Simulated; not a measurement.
# Ce2AsCd2O2, PBE: a self-consistent calculation at fixed positions

Program: an electronic-structure code (development build), plane waves with its own PAW datasets. The cell is a crystal's, with a point defect. It was generated, and needn't be a real material.

## Input

Lengths are in Å, energies in eV and positions fractional. Keys for the starting density, mixing and convergence are left out.

```yaml
crystal:
  lattice:
    - [4.220287, -0.041727, 0.023466]
    - [-0.041727, 4.179611, 0.042194]
    - [0.051357, 0.092344, 9.412156]
  atoms:
    - { symbol: Ce, position: [0.24767, 0.274193, 0.130339] }
    - { symbol: Ce, position: [0.76406, 0.746464, 0.876387] }
    - { symbol: As, position: [0.779489, 0.751021, 0.271883] }
    - { symbol: Cd, position: [0.736683, 0.231264, 0.503835] }
    - { symbol: Cd, position: [0.252792, 0.72924, 0.495493] }
    - { symbol: O, position: [0.774243, 0.216595, 0.996283] }
    - { symbol: O, position: [0.255197, 0.755642, 0.002449] }
kpoints:
  mp_grid: { grid: [4, 4, 2], shift: [0.5, 0.5, 0.0] }
magnetization:
  spin_polarized: false
scf:
  occupations: { method: fermi_dirac }
  lower_state_search: "off"
hamiltonian:
  pseudopotentials: { kind: paw }
  xc: pbe
basis:
  ecutwfc: 420
```

## Result

- Free energy: -35658.1608 eV per cell, -5094.0230 eV per atom (its zero depends on the PAW datasets)
- Energy extrapolated to zero smearing: -35657.9095 eV per cell
- Valence electrons: 91
- k-points at the start of the run: 16
- Spin: not polarised

Electrons near each atom are the smooth valence density's integral over a sphere (radii in Å: Ce 1.40, As 1.40, Cd 1.40, O 0.95). The spheres may overlap, only waves up to 11 Å⁻¹ are summed, and the values aren't ionic charges.

| Atom | Electrons |
|---|---|
| Ce 1 | 9.29 |
| Ce 2 | 9.31 |
| As 3 | 13.98 |
| Cd 4 | 18.68 |
| Cd 5 | 18.68 |
| O 6 | 5.65 |
| O 7 | 5.65 |

Long-wave Fourier components of the smooth valence density, as its integral over the cell times exp(-iG·r), in electrons:

| h k l | d, Å | Re | Im |
|---|---|---|---|
| 0 0 1 | 9.410 | -13.5 | -14.6 |
| 0 0 2 | 4.705 | 31.8 | 3.41 |
| 1 0 0 | 4.220 | 1.98 | 11.8 |
| 0 1 0 | 4.178 | -0.07 | 12.2 |
| 1 0 1 | 3.866 | 3.50 | -3.17 |
| 0 1 1 | 3.848 | 4.07 | -0.49 |
| 1 0 -1 | 3.834 | 1.19 | 0.46 |
| 0 1 -1 | 3.791 | -2.80 | -1.83 |
| 1 0 2 | 3.159 | -14.4 | -8.55 |
| 0 1 2 | 3.156 | -12.9 | -8.98 |
| 0 0 3 | 3.137 | -21.2 | 10.2 |
| 1 0 -2 | 3.124 | 8.84 | -10.4 |
| 0 1 -2 | 3.094 | 14.5 | -9.91 |
| 1 -1 0 | 2.999 | -16.6 | 2.51 |

This state isn't known to be the ground state.
